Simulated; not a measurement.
# Rh2Si2DyMnAuSb, r2SCAN +U: a self-consistent calculation at fixed positions

Program: an electronic-structure code (development build), plane waves with its own PAW datasets. The cell is a stack of two films. It was generated, and needn't be a real material.

## Input

Lengths are in Å, energies in eV and positions fractional. Keys for the starting density, mixing and convergence are left out.

```yaml
crystal:
  lattice:
    - [4.262952, 0.074717, -0.124808]
    - [2.050348, -4.481455, -0.118715]
    - [-0.226983, 0.094318, 7.849176]
  atoms:
    - { symbol: Rh, position: [0.974706, 0.374329, 0.446447], spin: 1.0 }
    - { symbol: Rh, position: [0.556252, 0.22589, 0.17696], spin: 1.0 }
    - { symbol: Si, position: [0.143084, 0.009535, 0.274666] }
    - { symbol: Si, position: [0.357988, 0.595044, 0.403831] }
    - { symbol: Dy, position: [0.828273, 0.683124, 0.078264], spin: 5.0 }
    - { symbol: Mn, position: [0.08989, 0.036651, 0.840471], spin: 4.5 }
    - { symbol: Au, position: [0.733655, 0.694521, 0.724888] }
    - { symbol: Sb, position: [0.401525, 0.375038, 0.637626] }
kpoints:
  mp_grid: { grid: [5, 4, 3], shift: [0.0, 0.5, 0.5] }
magnetization:
  spin_polarized: true
scf:
  occupations: { method: fermi_dirac }
hamiltonian:
  pseudopotentials: { kind: paw }
  xc: r2scan
  hubbard:
    projectors: all-electron-ortho-atomic
    sites:
      - { species: Dy, l: f, u_eff: 2.36 }
      - { species: Mn, l: d, u_eff: 6.21 }
      - { species: Rh, l: d, u_eff: 0.78 }
basis:
  ecutwfc: 500
```

## Result

- Free energy: -48289.7560 eV per cell, -6036.2195 eV per atom (its zero depends on the PAW datasets)
- Energy extrapolated to zero smearing: -48289.7001 eV per cell
- Valence electrons: 111
- k-points at the start of the run: 30
- Spin: collinear
- Total spin moment of the cell: about -0.3 μB

Electrons near each atom are the smooth valence density's integral over a sphere (radii in Å: Rh 1.40, Si 1.40, Dy 1.40, Mn 1.40, Au 1.40, Sb 1.40). The spheres may overlap, only waves up to 11 Å⁻¹ are summed, and the values aren't ionic charges. The spin moments are the program's own, from other spheres that don't overlap.

| Atom | Electrons | Spin moment, μB |
|---|---|---|
| Rh 1 | 17.03 | 0.02 |
| Rh 2 | 16.53 | 0.07 |
| Si 3 | 4.14 | 0.00 |
| Si 4 | 4.32 | 0.01 |
| Dy 5 | 17.86 | -5.02 |
| Mn 6 | 13.73 | 4.71 |
| Au 7 | 18.15 | 0.02 |
| Sb 8 | 13.75 | -0.01 |

Long-wave Fourier components of the smooth valence density, as its integral over the cell times exp(-iG·r), in electrons:

| h k l | d, Å | Re | Im |
|---|---|---|---|
| 0 0 1 | 7.837 | 0.87 | 6.24 |
| 0 1 0 | 4.516 | -14.8 | -4.57 |
| 0 1 -1 | 3.957 | 29.9 | 13.3 |
| 0 0 2 | 3.919 | -10.8 | -16.3 |
| 1 0 0 | 3.905 | 7.22 | 18.1 |
| 0 1 1 | 3.869 | 4.14 | 17.4 |
| 1 1 0 | 3.796 | -19.2 | -1.65 |
| 1 0 -1 | 3.556 | -4.03 | 7.64 |
| 1 1 -1 | 3.505 | -12.6 | 4.51 |
| 1 0 1 | 3.437 | 5.27 | 13.5 |
| 1 1 1 | 3.335 | 10.7 | 6.42 |
| 0 1 -2 | 2.998 | -15.0 | -15.7 |
| 0 1 2 | 2.922 | -5.70 | 12.4 |
| 1 0 -2 | 2.827 | -0.03 | -25.8 |

This state isn't known to be the ground state. An open f shell has many self-consistent states, and a run often ends in a higher one.
